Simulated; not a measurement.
# GaCo2Hf, a composed functional: a self-consistent calculation at fixed positions

Program: an electronic-structure code (development build), plane waves with its own PAW datasets. The cell is a known structure type with other elements put in, at an estimated volume. It was generated, and needn't be a real material.

## Input

Lengths are in Å, energies in eV and positions fractional. Keys for the starting density, mixing and convergence are left out.

```yaml
crystal:
  lattice:
    - [0.0, 3.005989, 3.005989]
    - [3.005989, 0.0, 3.005989]
    - [3.005989, 3.005989, 0.0]
  atoms:
    - { symbol: Ga, position: [0.0, 0.0, 0.0], spin: 0.0 }
    - { symbol: Co, position: [0.25, 0.25, 0.25], spin: 3.0 }
    - { symbol: Co, position: [0.75, 0.75, 0.75], spin: -3.0 }
    - { symbol: Hf, position: [0.5, 0.5, 0.5], spin: 0.0 }
kpoints:
  mp_grid: { grid: [5, 5, 5], shift: [0, 0, 0] }
magnetization:
  spin_polarized: true
scf:
  occupations: { method: fermi_dirac, width: 0.1005 }
hamiltonian:
  pseudopotentials: { kind: paw }
  xc:
    exchange: pbe
    correlation: pbe
    exx: { coeff: 0.383, omega: 0.15 }
basis:
  ecutwfc: 420
```

## Result

- Free energy: -29754.5619 eV per cell, -7438.6405 eV per atom (its zero depends on the PAW datasets)
- Energy extrapolated to zero smearing: -29754.5447 eV per cell
- Valence electrons: 73
- k-points at the start of the run: 10
- Spin: collinear
- Total spin moment of the cell: about 0.0 μB

Electrons near each atom are the smooth valence density's integral over a sphere (radii in Å: Ga 1.40, Co 1.39, Hf 1.40). The spheres may overlap, only waves up to 11 Å⁻¹ are summed, and the values aren't ionic charges. The spin moments are the program's own, from other spheres that don't overlap.

| Atom | Electrons | Spin moment, μB |
|---|---|---|
| Ga 1 | 12.53 | 0.00 |
| Co 2 | 16.97 | 1.83 |
| Co 3 | 16.97 | -1.83 |
| Hf 4 | 24.34 | 0.00 |

Long-wave Fourier components of the smooth valence density, as its integral over the cell times exp(-iG·r), in electrons:

| h k l | d, Å | Re | Im |
|---|---|---|---|
| 0 0 1 | 3.471 | -9.16 | 0.00 |
| 0 1 0 | 3.471 | -9.16 | 0.00 |
| 1 0 0 | 3.471 | -9.16 | 0.00 |
| 1 1 1 | 3.471 | -9.16 | 0.00 |
| 0 1 1 | 3.006 | 1.26 | 0.00 |
| 1 0 1 | 3.006 | 1.26 | 0.00 |
| 1 1 0 | 3.006 | 1.26 | 0.00 |
| 0 1 -1 | 2.126 | 40.4 | 0.00 |
| 1 0 -1 | 2.126 | 40.4 | 0.00 |
| 1 1 2 | 2.126 | 40.4 | 0.00 |
| 1 2 1 | 2.126 | 40.4 | 0.00 |
| 1 -1 0 | 2.126 | 40.4 | 0.00 |
| 2 1 1 | 2.126 | 40.4 | 0.00 |
| 0 1 2 | 1.813 | -4.28 | 0.00 |

This state isn't known to be the ground state.
